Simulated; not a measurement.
# SbMg2, a composed functional: a self-consistent calculation at fixed positions

Program: an electronic-structure code (development build), plane waves with its own PAW datasets. The cell is a known structure type with other elements put in, at an estimated volume. It was generated, and needn't be a real material.

## Input

Lengths are in Å, energies in eV and positions fractional. Keys for the starting density, mixing and convergence are left out.

```yaml
crystal:
  lattice:
    - [0.0, 3.408558, 3.408558]
    - [3.408558, 0.0, 3.408558]
    - [3.408558, 3.408558, 0.0]
  atoms:
    - { symbol: Sb, position: [0.0, 0.0, 0.0] }
    - { symbol: Mg, position: [0.25, 0.25, 0.25] }
    - { symbol: Mg, position: [0.75, 0.75, 0.75] }
kpoints:
  mp_grid: { grid: [5, 5, 5], shift: [0.0, 0.0, 0.0] }
magnetization:
  spin_polarized: false
scf:
  occupations: { method: cold, width: 0.0295 }
  lower_state_search: "off"
hamiltonian:
  pseudopotentials: { kind: paw }
  xc: { exchange: r2scan, correlation: pbe }
basis:
  ecutwfc: 500
```

## Result

- Free energy: -10352.2442 eV per cell, -3450.7481 eV per atom (its zero depends on the PAW datasets)
- Energy extrapolated to zero smearing: -10352.2441 eV per cell
- Valence electrons: 35
- k-points at the start of the run: 10
- Spin: not polarised

Electrons near each atom are the smooth valence density's integral over a sphere (radii in Å: Sb 1.40, Mg 1.40). The spheres may overlap, only waves up to 11 Å⁻¹ are summed, and the values aren't ionic charges.

| Atom | Electrons |
|---|---|
| Sb 1 | 13.22 |
| Mg 2 | 8.82 |
| Mg 3 | 8.82 |

Long-wave Fourier components of the smooth valence density, as its integral over the cell times exp(-iG·r), in electrons:

| h k l | d, Å | Re | Im |
|---|---|---|---|
| 0 0 1 | 3.936 | 10.8 | 0.00 |
| 0 1 0 | 3.936 | 10.8 | 0.00 |
| 1 0 0 | 3.936 | 10.8 | 0.00 |
| 1 1 1 | 3.936 | 10.8 | 0.00 |
| 0 1 1 | 3.409 | -5.00 | 0.00 |
| 1 0 1 | 3.409 | -5.00 | 0.00 |
| 1 1 0 | 3.409 | -5.00 | 0.00 |
| 0 1 -1 | 2.410 | 19.9 | 0.00 |
| 1 0 -1 | 2.410 | 19.9 | 0.00 |
| 1 1 2 | 2.410 | 19.9 | 0.00 |
| 1 2 1 | 2.410 | 19.9 | 0.00 |
| 1 -1 0 | 2.410 | 19.9 | 0.00 |
| 2 1 1 | 2.410 | 19.9 | 0.00 |
| 0 1 2 | 2.055 | 5.92 | 0.00 |

This state isn't known to be the ground state.
